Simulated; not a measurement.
# Cu2Sc2O4, r2SCAN: a self-consistent calculation at fixed positions

Program: an electronic-structure code (development build), plane waves with its own PAW datasets. The cell matches entry 4000159 of the Crystallography Open Database, at 1.025 times its volume per atom.

## Input

Lengths are in Å, energies in eV and positions fractional. Keys for the starting density, mixing and convergence are left out.

```yaml
crystal:
  lattice:
    - [3.24277319, 0.0, 0.0]
    - [-1.62138659, 2.80831982, 0.0]
    - [0.0, 0.0, 11.50053281]
  atoms:
    - { symbol: Cu, position: [0.3333, 0.6667, 0.25] }
    - { symbol: Cu, position: [0.6666, 0.3333, 0.75] }
    - { symbol: Sc, position: [0.0, 0.0, 0.0] }
    - { symbol: Sc, position: [0.0, 0.0, 0.5] }
    - { symbol: O, position: [0.3333, 0.6667, 0.08945] }
    - { symbol: O, position: [0.6666, 0.3333, 0.58945] }
    - { symbol: O, position: [0.3333, 0.6667, 0.41055] }
    - { symbol: O, position: [0.6667, 0.3334, 0.91055] }
kpoints:
  mp_grid: { grid: [6, 6, 2], shift: [0.0, 0.0, 0.5] }
magnetization:
  spin_polarized: false
scf:
  occupations: { method: gaussian, width: 0.0415 }
hamiltonian:
  pseudopotentials: { kind: paw }
  xc: r2scan
basis:
  ecutwfc: 500
```

## Result

- Free energy: -19828.3159 eV per cell, -2478.5395 eV per atom (its zero depends on the PAW datasets)
- Energy extrapolated to zero smearing: -19828.3159 eV per cell
- Valence electrons: 84
- k-points at the start of the run: 36
- Spin: not polarised

Electrons near each atom are the smooth valence density's integral over a sphere (radii in Å: Cu 1.40, Sc 1.40, O 0.95). The spheres may overlap, only waves up to 11 Å⁻¹ are summed, and the values aren't ionic charges.

| Atom | Electrons |
|---|---|
| Cu 1 | 18.91 |
| Cu 2 | 18.91 |
| Sc 3 | 9.84 |
| Sc 4 | 9.84 |
| O 5 | 5.79 |
| O 6 | 5.79 |
| O 7 | 5.79 |
| O 8 | 5.79 |

Long-wave Fourier components of the smooth valence density, as its integral over the cell times exp(-iG·r), in electrons:

| h k l | d, Å | Re | Im |
|---|---|---|---|
| 0 0 2 | 5.750 | -7.12 | 0.00 |
| 0 0 4 | 2.875 | 29.8 | 0.00 |
| 1 0 0 | 2.808 | -11.0 | -0.01 |
| 1 -1 0 | 2.808 | -11.0 | -0.01 |
| 0 1 0 | 2.808 | -11.0 | 0.00 |
| 1 0 1 | 2.728 | -31.9 | -0.01 |
| 1 0 -1 | 2.728 | 31.9 | 0.01 |
| 1 -1 1 | 2.728 | 31.9 | 0.01 |
| 1 -1 -1 | 2.728 | -31.9 | -0.01 |
| 0 1 1 | 2.728 | 31.9 | 0.00 |
| 0 1 -1 | 2.728 | -31.9 | 0.00 |
| 1 0 2 | 2.523 | 20.6 | 0.01 |
| 1 0 -2 | 2.523 | 20.6 | 0.00 |
| 1 -1 2 | 2.523 | 20.6 | 0.00 |

This state isn't known to be the ground state.
